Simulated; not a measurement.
# Pb4Br8, a composed functional: a self-consistent calculation at fixed positions

Program: an electronic-structure code (development build), plane waves with its own PAW datasets. The cell is a slab in vacuum. It was generated, and needn't be a real material.

## Input

Lengths are in Å, energies in eV and positions fractional. Keys for the starting density, mixing and convergence are left out.

```yaml
crystal:
  lattice:
    - [4.649533, 0.0, 0.0]
    - [0.200558, 9.457572, 0.0]
    - [0.0, 0.0, 17.093483]
  atoms:
    - { symbol: Pb, position: [0.1912, 0.110612, 0.087062] }
    - { symbol: Pb, position: [0.815932, 0.915656, 0.331232] }
    - { symbol: Pb, position: [0.671317, 0.601189, 0.075815] }
    - { symbol: Pb, position: [0.253184, 0.432812, 0.321176] }
    - { symbol: Br, position: [0.283131, 0.087734, 0.351388] }
    - { symbol: Br, position: [0.73633, 0.934278, 0.023211] }
    - { symbol: Br, position: [0.773636, 0.557217, 0.278654] }
    - { symbol: Br, position: [0.279851, 0.447546, 0.135074] }
    - { symbol: Br, position: [0.221164, 0.806723, 0.202635] }
    - { symbol: Br, position: [0.755915, 0.197152, 0.201953] }
    - { symbol: Br, position: [0.774479, 0.368081, 0.437109] }
    - { symbol: Br, position: [0.268783, 0.666566, 0.443665] }
kpoints:
  mp_grid: { grid: [4, 2, 1], shift: [0.0, 0.0, 0.0] }
magnetization:
  spin_polarized: false
scf:
  occupations: { method: fermi_dirac }
  lower_state_search: "off"
hamiltonian:
  pseudopotentials: { kind: paw }
  xc:
    exchange: { pbe: { weight: 1.0, kappa: 0.568, mu: 0.1566 } }
    correlation: pbe
basis:
  ecutwfc: 420
```

## Result

- Free energy: -69139.7009 eV per cell, -5761.6417 eV per atom (its zero depends on the PAW datasets)
- Energy extrapolated to zero smearing: -69139.6539 eV per cell
- Valence electrons: 112
- k-points at the start of the run: 6
- Spin: not polarised

Electrons near each atom are the smooth valence density's integral over a sphere (radii in Å: Pb 1.40, Br 1.40). The spheres may overlap, only waves up to 11 Å⁻¹ are summed, and the values aren't ionic charges.

| Atom | Electrons |
|---|---|
| Pb 1 | 11.75 |
| Pb 2 | 11.76 |
| Pb 3 | 11.82 |
| Pb 4 | 11.90 |
| Br 5 | 6.05 |
| Br 6 | 6.02 |
| Br 7 | 6.13 |
| Br 8 | 6.10 |
| Br 9 | 5.98 |
| Br 10 | 6.00 |
| Br 11 | 5.97 |
| Br 12 | 5.94 |

Long-wave Fourier components of the smooth valence density, as the integral over the cell of the density times exp(-iG·r), in electrons:

| h k l | d, Å | Re | Im |
|---|---|---|---|
| 0 0 1 | 17.093 | 8.16 | -73.8 |
| 0 1 0 | 9.458 | -5.05 | 0.87 |
| 0 0 2 | 8.547 | -5.10 | 0.70 |
| 0 1 1 | 8.275 | 5.54 | 5.10 |
| 0 1 -1 | 8.275 | 8.38 | -3.51 |
| 0 1 2 | 6.341 | -0.27 | 2.50 |
| 0 1 -2 | 6.341 | 2.85 | 3.08 |
| 0 0 3 | 5.698 | 17.8 | -25.0 |
| 0 1 3 | 4.880 | 5.67 | 4.72 |
| 0 1 -3 | 4.880 | 9.44 | 2.06 |
| 0 2 0 | 4.729 | 19.4 | -3.40 |
| 1 0 0 | 4.649 | 2.38 | -1.20 |
| 0 2 1 | 4.558 | 4.95 | -29.8 |
| 0 2 -1 | 4.558 | 1.56 | -3.36 |

This state isn't known to be the ground state.
